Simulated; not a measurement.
# Ni3Se2Pb2, PBE: a self-consistent calculation at fixed positions

Program: an electronic-structure code (development build), plane waves with its own PAW datasets. The cell is strained, with displaced atoms. It was generated, and needn't be a real material.

## Input

Lengths are in Å, energies in eV and positions fractional. Keys for the starting density, mixing and convergence are left out.

```yaml
crystal:
  lattice:
    - [2.492827, 4.70994, -0.105029]
    - [-2.866037, 4.925413, -0.029097]
    - [0.060026, -3.277438, 4.637436]
  atoms:
    - { symbol: Ni, position: [0.991373, 0.990357, 0.47371] }
    - { symbol: Ni, position: [0.49737, 0.052236, 0.529113] }
    - { symbol: Ni, position: [0.033444, 0.523855, 0.561657] }
    - { symbol: Se, position: [0.284276, 0.255475, 0.832133] }
    - { symbol: Se, position: [0.685081, 0.688917, 0.124845] }
    - { symbol: Pb, position: [0.531394, 0.52173, 0.540077] }
    - { symbol: Pb, position: [0.019119, 0.00466, 0.999601] }
kpoints:
  mp_grid: { grid: [4, 4, 4], shift: [0.5, 0.0, 0.5] }
magnetization:
  spin_polarized: false
scf:
  occupations: { method: fermi_dirac }
  lower_state_search: "off"
hamiltonian:
  pseudopotentials: { kind: paw }
  xc: pbe
basis:
  ecutwfc: 420
```

## Result

- Free energy: -52270.1505 eV per cell, -7467.1644 eV per atom (its zero depends on the PAW datasets)
- Energy extrapolated to zero smearing: -52270.0958 eV per cell
- Valence electrons: 114
- k-points at the start of the run: 32
- Spin: not polarised

Electrons near each atom are the smooth valence density's integral over a sphere (radii in Å: Ni 1.38, Se 1.40, Pb 1.40). The spheres may overlap, only waves up to 11 Å⁻¹ are summed, and the values aren't ionic charges.

| Atom | Electrons |
|---|---|
| Ni 1 | 17.89 |
| Ni 2 | 18.16 |
| Ni 3 | 18.01 |
| Se 4 | 15.69 |
| Se 5 | 15.20 |
| Pb 6 | 12.17 |
| Pb 7 | 12.11 |

Long-wave Fourier components of the smooth valence density, as its integral over the cell times exp(-iG·r), in electrons:

| h k l | d, Å | Re | Im |
|---|---|---|---|
| 0 0 1 | 4.590 | -29.5 | 11.0 |
| 0 1 0 | 4.581 | 9.76 | -1.63 |
| 1 1 -1 | 4.579 | 12.2 | -1.97 |
| 1 0 0 | 4.246 | 7.37 | -2.67 |
| 0 1 -1 | 3.936 | -19.3 | 7.26 |
| 1 1 0 | 3.886 | -16.3 | 1.48 |
| 1 0 -1 | 3.849 | -20.0 | 2.30 |
| 1 2 -1 | 2.849 | 19.2 | -0.80 |
| 1 1 -2 | 2.839 | 16.3 | -8.86 |
| 0 1 1 | 2.821 | 13.3 | -1.87 |
| 1 0 1 | 2.688 | 13.2 | 1.39 |
| 1 -1 0 | 2.672 | 20.9 | -6.22 |
| 2 1 -1 | 2.656 | 18.7 | 0.05 |
| 1 2 -2 | 2.432 | 21.9 | 5.13 |

This state isn't known to be the ground state.
